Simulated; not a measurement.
# Ag2LaIn, PBE: a self-consistent calculation at fixed positions

Program: an electronic-structure code (development build), plane waves with its own PAW datasets. The cell is a known structure type with other elements put in, then strained and with its atoms displaced. It was generated, and needn't be a real material.

## Input

Lengths are in Å, energies in eV and positions fractional. Keys for the starting density, mixing and convergence are left out.

```yaml
crystal:
  lattice:
    - [0.150065, 3.470585, 3.446443]
    - [3.59112, 0.076793, 3.519715]
    - [3.745272, 3.698008, -0.077358]
  atoms:
    - { symbol: Ag, position: [0.292097, 0.22703, 0.228603] }
    - { symbol: Ag, position: [0.835354, 0.682633, 0.742746] }
    - { symbol: La, position: [0.610403, 0.543035, 0.371593] }
    - { symbol: In, position: [0.030414, 0.007827, 0.999409] }
kpoints:
  mp_grid: { grid: [5, 5, 4], shift: [0.5, 0.0, 0.5] }
magnetization:
  spin_polarized: false
scf:
  occupations: { method: fermi_dirac }
  lower_state_search: "off"
hamiltonian:
  pseudopotentials: { kind: paw }
  xc: pbe
basis:
  ecutwfc: 420
```

## Result

- Free energy: -27029.2036 eV per cell, -6757.3009 eV per atom (its zero depends on the PAW datasets)
- Energy extrapolated to zero smearing: -27029.1770 eV per cell
- Valence electrons: 62
- k-points at the start of the run: 50
- Spin: not polarised

Electrons near each atom are the smooth valence density's integral over a sphere (radii in Å: Ag 1.40, La 1.40, In 1.40). The spheres may overlap, only waves up to 11 Å⁻¹ are summed, and the values aren't ionic charges.

| Atom | Electrons |
|---|---|
| Ag 1 | 18.21 |
| Ag 2 | 18.17 |
| La 3 | 8.40 |
| In 4 | 11.53 |

Long-wave Fourier components of the smooth valence density, as the integral over the cell of the density times exp(-iG·r), in electrons:

| h k l | d, Å | Re | Im |
|---|---|---|---|
| 0 0 1 | 4.277 | 6.65 | -4.49 |
| 1 1 1 | 4.154 | 1.89 | -1.23 |
| 0 1 0 | 4.040 | -0.42 | 0.00 |
| 1 0 0 | 3.928 | 8.30 | 0.42 |
| 0 1 1 | 3.583 | -13.0 | -7.99 |
| 1 0 1 | 3.534 | -12.7 | 7.43 |
| 1 1 0 | 3.519 | -16.6 | -3.00 |
| 1 1 2 | 2.631 | 31.4 | 1.75 |
| 0 1 -1 | 2.549 | 28.9 | 1.36 |
| 1 2 1 | 2.513 | 29.4 | 2.62 |
| 1 0 -1 | 2.509 | 25.4 | -14.1 |
| 2 1 1 | 2.442 | 26.1 | -13.0 |
| 1 -1 0 | 2.416 | 23.8 | -14.6 |
| 0 1 2 | 2.215 | 5.81 | -1.80 |

This state isn't known to be the ground state.
